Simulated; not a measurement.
# NIr2S4, PBE with spin-orbit coupling: a self-consistent calculation at fixed positions

Program: an electronic-structure code (development build), plane waves with its own PAW datasets. The cell is a known structure type with other elements put in, then strained and with its atoms displaced. It was generated, and needn't be a real material.

## Input

Lengths are in Å, energies in eV and positions fractional. Keys for the starting density, mixing and convergence are left out.

```yaml
crystal:
  lattice:
    - [0.081376, 5.142835, -0.138372]
    - [4.951179, 0.081376, 0.170324]
    - [2.358039, 2.740659, -4.946111]
  atoms:
    - { symbol: "N", position: [0.033626, 0.008826, 0.986398] }
    - { symbol: Ir, position: [0.517237, 0.503134, 0.993141], spin: 1, spin_axis: [0.38488, 0.44734, -0.80731] }
    - { symbol: Ir, position: [0.734103, 0.232178, 0.51668], spin: 1, spin_axis: [0.38488, 0.44734, -0.80731] }
    - { symbol: S, position: [0.433648, 0.421779, 0.731119] }
    - { symbol: S, position: [0.611531, 0.1279, 0.280236] }
    - { symbol: S, position: [0.862087, 0.850963, 0.744326] }
    - { symbol: S, position: [0.127962, 0.604337, 0.275468] }
kpoints:
  mp_grid: { grid: [4, 4, 4], shift: [0.0, 0.5, 0.5] }
magnetization:
  noncollinear: true
  spin_orbit: true
scf:
  occupations: { method: fermi_dirac }
hamiltonian:
  pseudopotentials: { kind: paw_fr }
  xc: pbe
basis:
  ecutwfc: 420
```

## Result

- Free energy: -27920.3725 eV per cell, -3988.6246 eV per atom (its zero depends on the PAW datasets)
- Energy extrapolated to zero smearing: -27920.3130 eV per cell
- Valence electrons: 63
- k-points at the start of the run: 64
- Spin: spinor wavefunctions, with every site's spin moment under 0.01 μB

Electrons near each atom are the smooth valence density's integral over a sphere (radii in Å: N 1.02, Ir 1.40, S 1.32). The spheres may overlap, only waves up to 11 Å⁻¹ are summed, and the values aren't ionic charges.

| Atom | Electrons |
|---|---|
| N 1 | 4.30 |
| Ir 2 | 16.91 |
| Ir 3 | 16.92 |
| S 4 | 6.36 |
| S 5 | 5.76 |
| S 6 | 5.86 |
| S 7 | 5.60 |

Long-wave Fourier components of the smooth valence density, as its integral over the cell times exp(-iG·r), in electrons:

| h k l | d, Å | Re | Im |
|---|---|---|---|
| 0 0 1 | 4.948 | 2.15 | 2.52 |
| 1 0 1 | 4.663 | -10.5 | -13.7 |
| 0 1 0 | 4.545 | -9.14 | -12.1 |
| 1 0 0 | 4.460 | -11.6 | 14.6 |
| 0 1 1 | 4.306 | -10.3 | 12.2 |
| 1 1 1 | 3.624 | 4.19 | -2.64 |
| 1 -1 0 | 3.500 | 3.53 | -1.77 |
| 1 -1 1 | 2.979 | 23.8 | 8.21 |
| 1 1 0 | 2.939 | 22.7 | 9.16 |
| 1 1 2 | 2.909 | 20.9 | -9.78 |
| 1 0 2 | 2.847 | -4.67 | 8.90 |
| 0 1 -1 | 2.833 | -7.08 | 9.85 |
| 1 -1 -1 | 2.749 | 20.9 | -9.54 |
| 1 0 -1 | 2.709 | -2.93 | -7.75 |

This state isn't known to be the ground state.
